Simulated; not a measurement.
# S2O8Mn2, a composed functional: a self-consistent calculation at fixed positions

Program: an electronic-structure code (development build), plane waves with its own PAW datasets. The cell is strained, with displaced atoms. It was generated, and needn't be a real material.

## Input

Lengths are in Å, energies in eV and positions fractional. Keys for the starting density, mixing and convergence are left out.

```yaml
crystal:
  lattice:
    - [2.624635, 3.859306, -0.031437]
    - [2.553814, -3.812946, -0.067141]
    - [0.128168, -0.030388, -6.532234]
  atoms:
    - { symbol: S, position: [0.354577, 0.652135, 0.744855] }
    - { symbol: S, position: [0.649029, 0.352221, 0.245804] }
    - { symbol: O, position: [0.24214, 0.745751, 0.950956] }
    - { symbol: O, position: [0.748554, 0.250015, 0.440248] }
    - { symbol: O, position: [0.745487, 0.244246, 0.054997] }
    - { symbol: O, position: [0.246993, 0.753453, 0.555441] }
    - { symbol: Mn, position: [0.997272, 0.997329, 0.996837] }
    - { symbol: Mn, position: [0.997956, 0.992085, 0.504373] }
    - { symbol: O, position: [0.722755, 0.78162, 0.752662] }
    - { symbol: O, position: [0.272939, 0.214047, 0.250642] }
    - { symbol: O, position: [0.789676, 0.723898, 0.246042] }
    - { symbol: O, position: [0.216888, 0.277731, 0.745491] }
kpoints:
  mp_grid: { grid: [4, 4, 3], shift: [0.5, 0.5, 0.0] }
magnetization:
  spin_polarized: false
scf:
  occupations: { method: fermi_dirac }
  lower_state_search: "off"
hamiltonian:
  pseudopotentials: { kind: paw }
  xc: { exchange: r2scan, correlation: pbe }
basis:
  ecutwfc: 500
```

## Result

- Free energy: -14160.2492 eV per cell, -1180.0208 eV per atom (its zero depends on the PAW datasets)
- Energy extrapolated to zero smearing: -14160.0575 eV per cell
- Valence electrons: 90
- k-points at the start of the run: 24
- Spin: not polarised

Electrons near each atom are the smooth valence density's integral over a sphere (radii in Å: S 1.32, O 0.95, Mn 1.40). The spheres may overlap, only waves up to 11 Å⁻¹ are summed, and the values aren't ionic charges.

| Atom | Electrons |
|---|---|
| S 1 | 8.72 |
| S 2 | 8.99 |
| O 3 | 5.88 |
| O 4 | 5.99 |
| O 5 | 5.99 |
| O 6 | 6.02 |
| Mn 7 | 14.89 |
| Mn 8 | 14.88 |
| O 9 | 5.86 |
| O 10 | 5.82 |
| O 11 | 5.88 |
| O 12 | 5.87 |

Long-wave Fourier components of the smooth valence density, as its integral over the cell times exp(-iG·r), in electrons:

| h k l | d, Å | Re | Im |
|---|---|---|---|
| 0 0 1 | 6.528 | 0.18 | 0.27 |
| 1 0 0 | 4.327 | 21.1 | 0.33 |
| 0 1 0 | 4.254 | 20.8 | 0.87 |
| 1 -1 0 | 3.836 | 19.9 | -0.92 |
| 1 0 1 | 3.652 | 11.2 | 0.86 |
| 0 1 1 | 3.626 | -11.3 | 0.25 |
| 1 0 -1 | 3.563 | -10.9 | 0.17 |
| 0 1 -1 | 3.505 | 10.9 | -0.47 |
| 1 -1 -1 | 3.321 | 11.7 | -0.49 |
| 1 -1 1 | 3.293 | -11.8 | 1.21 |
| 0 0 2 | 3.264 | 12.4 | -0.84 |
| 1 0 2 | 2.640 | 20.1 | -0.03 |
| 0 1 2 | 2.638 | 21.2 | 0.76 |
| 1 1 0 | 2.587 | 21.9 | 1.41 |

This state isn't known to be the ground state.
